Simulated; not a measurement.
# BaHo2NiO5, PBE: a self-consistent calculation at fixed positions

Program: an electronic-structure code (development build), plane waves with its own PAW datasets. The cell is strained, with displaced atoms. It was generated, and needn't be a real material.

## Input

Lengths are in Å, energies in eV and positions fractional. Keys for the starting density, mixing and convergence are left out.

```yaml
crystal:
  lattice:
    - [0.000173, 5.676966, -0.000446]
    - [3.711536, 0.000113, 1.0e-05]
    - [1.855839, 2.838979, -5.593133]
  atoms:
    - { symbol: Ba, position: [0.009949, 0.000795, 0.007858] }
    - { symbol: Ho, position: [0.735544, 0.200732, 0.582285] }
    - { symbol: Ho, position: [0.307157, 0.8086, 0.411091] }
    - { symbol: Ni, position: [0.485147, 0.490296, 0.009493] }
    - { symbol: O, position: [0.109174, 0.359532, 0.298684] }
    - { symbol: O, position: [0.591102, 0.357481, 0.282062] }
    - { symbol: O, position: [0.881895, 0.606114, 0.734618] }
    - { symbol: O, position: [0.438806, 0.676447, 0.675885] }
    - { symbol: O, position: [0.507997, 0.018691, 0.980343] }
kpoints:
  mp_grid: { grid: [4, 5, 3], shift: [0.0, 0.0, 0.5] }
magnetization:
  spin_polarized: false
scf:
  occupations: { method: cold, width: 0.0675 }
  lower_state_search: "off"
hamiltonian:
  pseudopotentials: { kind: paw }
  xc: pbe
total_charge: 1
basis:
  ecutwfc: 420
```

## Result

- Free energy: -37282.1048 eV per cell, -4142.4561 eV per atom (its zero depends on the PAW datasets)
- Energy extrapolated to zero smearing: -37282.1075 eV per cell
- Valence electrons: 99
- k-points at the start of the run: 31
- Spin: not polarised

Electrons near each atom are the smooth valence density's integral over a sphere (radii in Å: Ba 1.40, Ho 1.40, Ni 1.38, O 0.95). The spheres may overlap, only waves up to 11 Å⁻¹ are summed, and the values aren't ionic charges.

| Atom | Electrons |
|---|---|
| Ba 1 | 7.35 |
| Ho 2 | 19.12 |
| Ho 3 | 19.05 |
| Ni 4 | 18.15 |
| O 5 | 5.66 |
| O 6 | 5.60 |
| O 7 | 5.59 |
| O 8 | 5.62 |
| O 9 | 5.72 |

Long-wave Fourier components of the smooth valence density, as its integral over the cell times exp(-iG·r), in electrons:

| h k l | d, Å | Re | Im |
|---|---|---|---|
| 0 0 1 | 5.593 | -7.87 | -1.50 |
| 1 0 1 | 5.063 | -26.3 | 0.53 |
| 1 0 0 | 5.062 | -24.0 | 0.59 |
| 0 1 0 | 3.523 | -7.37 | -1.96 |
| 0 1 1 | 3.523 | -10.6 | -0.46 |
| 1 0 2 | 3.117 | 6.08 | -1.68 |
| 1 0 -1 | 3.116 | 7.86 | -3.40 |
| 1 1 1 | 3.107 | -11.8 | 4.92 |
| 1 -1 0 | 3.106 | -14.7 | 2.87 |
| 2 0 1 | 2.838 | 28.4 | -4.23 |
| 0 0 2 | 2.796 | 18.0 | -0.42 |
| 1 1 2 | 2.716 | 32.8 | -4.13 |
| 1 -1 1 | 2.716 | 31.6 | -5.86 |
| 1 1 0 | 2.716 | 31.2 | -3.57 |

This state isn't known to be the ground state.
